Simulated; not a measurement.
# Ge4Ag2Fe4, PBE: a self-consistent calculation at fixed positions

Program: an electronic-structure code (development build), plane waves with its own PAW datasets. The cell is a known structure type with other elements put in, at an estimated volume. It was generated, and needn't be a real material.

## Input

Lengths are in Å, energies in eV and positions fractional. Keys for the starting density, mixing and convergence are left out.

```yaml
crystal:
  lattice:
    - [5.101386, 0.0, 0.0]
    - [0.0, 4.068402, 0.0]
    - [0.0, 0.0, 6.944977]
  atoms:
    - { symbol: Ge, position: [0.25, 0.5, 0.803] }
    - { symbol: Ge, position: [0.75, 0.5, 0.197] }
    - { symbol: Ag, position: [0.0, 0.0, 0.0] }
    - { symbol: Ag, position: [0.5, 0.0, 0.0] }
    - { symbol: Fe, position: [0.25, 0.5, 0.154] }
    - { symbol: Fe, position: [0.75, 0.5, 0.846] }
    - { symbol: Fe, position: [0.0, 0.5, 0.5] }
    - { symbol: Fe, position: [0.5, 0.5, 0.5] }
    - { symbol: Ge, position: [0.25, 0.0, 0.374] }
    - { symbol: Ge, position: [0.75, 0.0, 0.626] }
kpoints:
  mp_grid: { grid: [4, 5, 3], shift: [0.0, 0.0, 0.5] }
magnetization:
  spin_polarized: false
scf:
  occupations: { method: fermi_dirac }
  lower_state_search: "off"
hamiltonian:
  pseudopotentials: { kind: paw }
  xc: pbe
basis:
  ecutwfc: 420
```

## Result

- Free energy: -50281.7332 eV per cell, -5028.1733 eV per atom (its zero depends on the PAW datasets)
- Energy extrapolated to zero smearing: -50281.5417 eV per cell
- Valence electrons: 158
- k-points at the start of the run: 18
- Spin: not polarised

Electrons near each atom are the smooth valence density's integral over a sphere (radii in Å: Ge 1.40, Ag 1.40, Fe 1.40). The spheres may overlap, only waves up to 11 Å⁻¹ are summed, and the values aren't ionic charges.

| Atom | Electrons |
|---|---|
| Ge 1 | 13.14 |
| Ge 2 | 13.14 |
| Ag 3 | 18.43 |
| Ag 4 | 18.43 |
| Fe 5 | 15.98 |
| Fe 6 | 15.98 |
| Fe 7 | 16.00 |
| Fe 8 | 16.00 |
| Ge 9 | 13.01 |
| Ge 10 | 13.01 |

Long-wave Fourier components of the smooth valence density, as its integral over the cell times exp(-iG·r), in electrons:

| h k l | d, Å | Re | Im |
|---|---|---|---|
| 0 0 1 | 6.945 | 12.3 | 0.00 |
| 1 0 1 | 4.111 | -16.6 | 0.00 |
| 1 0 -1 | 4.111 | 16.6 | 0.00 |
| 0 1 0 | 4.068 | -22.9 | 0.00 |
| 0 1 1 | 3.510 | 17.1 | 0.00 |
| 0 1 -1 | 3.510 | 17.1 | 0.00 |
| 0 0 2 | 3.473 | 27.0 | 0.00 |
| 1 1 1 | 2.892 | -12.8 | 0.00 |
| 1 1 -1 | 2.892 | 12.8 | 0.00 |
| 1 -1 1 | 2.892 | -12.8 | 0.00 |
| 1 -1 -1 | 2.892 | 12.8 | 0.00 |
| 1 0 2 | 2.871 | 9.41 | 0.00 |
| 1 0 -2 | 2.871 | -9.41 | 0.00 |
| 0 1 2 | 2.641 | 23.0 | 0.00 |

This state isn't known to be the ground state.
